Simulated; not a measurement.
# Cl6S4C2, r2SCAN: a self-consistent calculation at fixed positions

Program: an electronic-structure code (development build), plane waves with its own PAW datasets. The cell is a known structure type with other elements put in, at an estimated volume. It was generated, and needn't be a real material.

## Input

Lengths are in Å, energies in eV and positions fractional. Keys for the starting density, mixing and convergence are left out.

```yaml
crystal:
  lattice:
    - [6.150783, 0.0, 0.0]
    - [3.075391, -5.375838, 0.0]
    - [0.900626, 0.0, -7.552869]
  atoms:
    - { symbol: Cl, position: [0.202, 0.596, 0.25] }
    - { symbol: Cl, position: [0.798, 0.404, 0.75] }
    - { symbol: S, position: [0.332, 0.336, 0.75] }
    - { symbol: S, position: [0.668, 0.664, 0.25] }
    - { symbol: Cl, position: [0.573, 0.21, 0.293] }
    - { symbol: Cl, position: [0.217, 0.21, 0.207] }
    - { symbol: Cl, position: [0.427, 0.79, 0.707] }
    - { symbol: Cl, position: [0.783, 0.79, 0.793] }
    - { symbol: S, position: [0.0, 0.0, 0.5] }
    - { symbol: S, position: [0.0, 0.0, 0.0] }
    - { symbol: C, position: [0.333, 0.334, 0.25] }
    - { symbol: C, position: [0.667, 0.666, 0.75] }
kpoints:
  mp_grid: { grid: [4, 4, 3], shift: [0.0, 0.0, 0.5] }
magnetization:
  spin_polarized: false
scf:
  occupations: { method: fermi_dirac }
  lower_state_search: "off"
hamiltonian:
  pseudopotentials: { kind: paw }
  xc: r2scan
basis:
  ecutwfc: 500
```

## Result

- Free energy: -10598.9558 eV per cell, -883.2463 eV per atom (its zero depends on the PAW datasets)
- Energy extrapolated to zero smearing: -10598.6613 eV per cell
- Valence electrons: 74
- k-points at the start of the run: 17
- Spin: not polarised

Electrons near each atom are the smooth valence density's integral over a sphere (radii in Å: Cl 1.28, S 1.32, C 1.06). The spheres may overlap, only waves up to 11 Å⁻¹ are summed, and the values aren't ionic charges.

| Atom | Electrons |
|---|---|
| Cl 1 | 7.03 |
| Cl 2 | 7.03 |
| S 3 | 4.87 |
| S 4 | 4.87 |
| Cl 5 | 7.17 |
| Cl 6 | 7.17 |
| Cl 7 | 7.17 |
| Cl 8 | 7.17 |
| S 9 | 4.96 |
| S 10 | 4.96 |
| C 11 | 6.45 |
| C 12 | 6.45 |

Long-wave Fourier components of the smooth valence density, as its integral over the cell times exp(-iG·r), in electrons:

| h k l | d, Å | Re | Im |
|---|---|---|---|
| 0 1 0 | 5.376 | -2.41 | 0.00 |
| 1 0 0 | 5.311 | -2.92 | 0.00 |
| 1 1 0 | 5.311 | -2.92 | 0.00 |
| 1 0 1 | 4.571 | -9.77 | 0.00 |
| 1 1 1 | 4.571 | 9.77 | 0.00 |
| 0 1 1 | 4.380 | -11.0 | 0.00 |
| 0 1 -1 | 4.380 | 11.0 | 0.00 |
| 1 0 -1 | 4.148 | 15.0 | 0.00 |
| 1 1 -1 | 4.148 | -15.0 | 0.00 |
| 0 0 2 | 3.776 | -29.2 | 0.00 |
| 1 0 2 | 3.239 | 7.98 | 0.00 |
| 1 1 2 | 3.239 | 7.98 | 0.00 |
| 1 2 0 | 3.091 | 12.4 | 0.00 |
| 1 -1 0 | 3.091 | 12.4 | 0.00 |

This state isn't known to be the ground state.
